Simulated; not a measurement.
# Al8K4, r2SCAN: a self-consistent calculation at fixed positions

Program: an electronic-structure code (development build), plane waves with its own PAW datasets. The cell is a known structure type with other elements put in, then strained and with its atoms displaced. It was generated, and needn't be a real material.

## Input

Lengths are in Å, energies in eV and positions fractional. Keys for the starting density, mixing and convergence are left out.

```yaml
crystal:
  lattice:
    - [5.749021, 0.040511, 0.031618]
    - [-2.839427, 4.954076, -0.043132]
    - [0.051082, -0.050973, 9.363472]
  atoms:
    - { symbol: Al, position: [0.851378, 0.655969, 0.264763] }
    - { symbol: Al, position: [0.151989, 0.79867, 0.748602] }
    - { symbol: Al, position: [0.367058, 0.169156, 0.237507] }
    - { symbol: Al, position: [0.169649, 0.35494, 0.744406] }
    - { symbol: Al, position: [0.824328, 0.154356, 0.251372] }
    - { symbol: Al, position: [0.658406, 0.827726, 0.748415] }
    - { symbol: K, position: [0.363105, 0.700582, 0.050023] }
    - { symbol: K, position: [0.643366, 0.308668, 0.580548] }
    - { symbol: K, position: [0.324, 0.66087, 0.415339] }
    - { symbol: K, position: [0.673835, 0.34788, 0.936702] }
    - { symbol: Al, position: [0.005527, 0.988285, 0.008059] }
    - { symbol: Al, position: [0.002581, 0.989413, 0.506984] }
kpoints:
  mp_grid: { grid: [4, 4, 2], shift: [0.5, 0.0, 0.5] }
magnetization:
  spin_polarized: false
scf:
  occupations: { method: fermi_dirac, width: 0.0165 }
  lower_state_search: "off"
hamiltonian:
  pseudopotentials: { kind: paw }
  xc: r2scan
basis:
  ecutwfc: 500
```

## Result

- Free energy: -10490.0665 eV per cell, -874.1722 eV per atom (its zero depends on the PAW datasets)
- Energy extrapolated to zero smearing: -10490.0663 eV per cell
- Valence electrons: 60
- k-points at the start of the run: 16
- Spin: not polarised

Electrons near each atom are the smooth valence density's integral over a sphere (radii in Å: Al 1.40, K 1.40). The spheres may overlap, only waves up to 11 Å⁻¹ are summed, and the values aren't ionic charges.

| Atom | Electrons |
|---|---|
| Al 1 | 1.98 |
| Al 2 | 2.01 |
| Al 3 | 1.97 |
| Al 4 | 1.99 |
| Al 5 | 1.98 |
| Al 6 | 1.97 |
| K 7 | 7.98 |
| K 8 | 7.97 |
| K 9 | 7.97 |
| K 10 | 7.97 |
| Al 11 | 1.92 |
| Al 12 | 1.94 |

Long-wave Fourier components of the smooth valence density, as its integral over the cell times exp(-iG·r), in electrons:

| h k l | d, Å | Re | Im |
|---|---|---|---|
| 0 0 1 | 9.363 | 0.93 | 0.47 |
| 1 0 0 | 5.008 | -10.4 | 0.22 |
| 0 1 0 | 4.974 | -8.00 | 0.89 |
| 1 -1 0 | 4.947 | -9.98 | -0.65 |
| 0 0 2 | 4.681 | 11.0 | 0.63 |
| 1 0 1 | 4.423 | -7.66 | 0.87 |
| 0 1 -1 | 4.413 | -7.27 | 2.12 |
| 1 0 -1 | 4.409 | 5.74 | 1.11 |
| 1 -1 1 | 4.401 | 6.53 | 0.12 |
| 0 1 1 | 4.372 | 6.93 | 0.65 |
| 1 -1 -1 | 4.347 | -6.97 | -0.15 |
| 0 1 -2 | 3.428 | -2.57 | 3.09 |
| 1 0 2 | 3.427 | -5.10 | 0.86 |
| 1 -1 2 | 3.426 | -7.62 | -0.46 |

This state isn't known to be the ground state.
